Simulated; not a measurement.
# F12Ta2Ag2, a composed functional: a self-consistent calculation at fixed positions

Program: an electronic-structure code (development build), plane waves with its own PAW datasets. The cell is a slab in vacuum. It was generated, and needn't be a real material.

## Input

Lengths are in Å, energies in eV and positions fractional. Keys for the starting density, mixing and convergence are left out.

```yaml
crystal:
  lattice:
    - [5.095666, 0.0, 0.0]
    - [0.134766, -9.766705, 0.0]
    - [0.0, 0.0, 14.382078]
  atoms:
    - { symbol: F, position: [0.698945, 0.988391, 0.213681] }
    - { symbol: F, position: [0.289393, 0.503846, 0.220513] }
    - { symbol: F, position: [0.251648, 0.007482, 0.066917] }
    - { symbol: F, position: [0.735479, 0.488859, 0.047119] }
    - { symbol: F, position: [0.814685, 0.145649, 0.030408] }
    - { symbol: F, position: [0.826471, 0.626829, 0.245096] }
    - { symbol: F, position: [0.15926, 0.161458, 0.244252] }
    - { symbol: F, position: [0.15769, 0.626833, 0.03182] }
    - { symbol: F, position: [0.826752, 0.358663, 0.249676] }
    - { symbol: F, position: [0.762785, 0.854588, 0.032703] }
    - { symbol: F, position: [0.174735, 0.386509, 0.044162] }
    - { symbol: F, position: [0.154316, 0.855885, 0.22726] }
    - { symbol: Ta, position: [0.985804, 0.99573, 0.318369] }
    - { symbol: Ta, position: [0.98029, 0.485251, 0.312647] }
    - { symbol: Ag, position: [0.51216, 0.258053, 0.148405] }
    - { symbol: Ag, position: [0.459684, 0.765892, 0.150432] }
kpoints:
  mp_grid: { grid: [4, 2, 1], shift: [0.5, 0.5, 0.0] }
magnetization:
  spin_polarized: false
scf:
  occupations: { method: fermi_dirac }
  lower_state_search: "off"
hamiltonian:
  pseudopotentials: { kind: paw }
  xc: { exchange: r2scan, correlation: pbe }
basis:
  ecutwfc: 500
```

## Result

- Free energy: -44780.0054 eV per cell, -2798.7503 eV per atom (its zero depends on the PAW datasets)
- Energy extrapolated to zero smearing: -44779.5171 eV per cell
- Valence electrons: 148
- k-points at the start of the run: 4
- Spin: not polarised

Electrons near each atom are the smooth valence density's integral over a sphere (radii in Å: F 0.96, Ta 1.40, Ag 1.40). The spheres may overlap, only waves up to 11 Å⁻¹ are summed, and the values aren't ionic charges.

| Atom | Electrons |
|---|---|
| F 1 | 6.63 |
| F 2 | 6.66 |
| F 3 | 6.45 |
| F 4 | 6.42 |
| F 5 | 6.43 |
| F 6 | 6.74 |
| F 7 | 6.66 |
| F 8 | 6.41 |
| F 9 | 6.85 |
| F 10 | 6.44 |
| F 11 | 6.42 |
| F 12 | 6.71 |
| Ta 13 | 10.69 |
| Ta 14 | 11.69 |
| Ag 15 | 17.61 |
| Ag 16 | 17.68 |

Long-wave Fourier components of the smooth valence density, as its integral over the cell times exp(-iG·r), in electrons:

| h k l | d, Å | Re | Im |
|---|---|---|---|
| 0 0 1 | 14.382 | 57.2 | -104 |
| 0 1 0 | 9.767 | -1.85 | -1.35 |
| 0 1 1 | 8.080 | -1.99 | 1.11 |
| 0 1 -1 | 8.080 | 0.56 | 0.03 |
| 0 0 2 | 7.191 | -29.4 | -45.8 |
| 0 1 2 | 5.791 | 0.55 | -1.19 |
| 0 1 -2 | 5.791 | -1.50 | 2.34 |
| 1 0 0 | 5.095 | 5.83 | 1.09 |
| 0 2 0 | 4.883 | 4.57 | 8.30 |
| 1 0 1 | 4.803 | -17.9 | -4.56 |
| 1 0 -1 | 4.803 | -16.2 | 1.56 |
| 0 0 3 | 4.794 | 1.81 | 4.91 |
| 0 2 1 | 4.624 | -6.54 | 0.21 |
| 0 2 -1 | 4.624 | -21.0 | 4.76 |

This state isn't known to be the ground state.
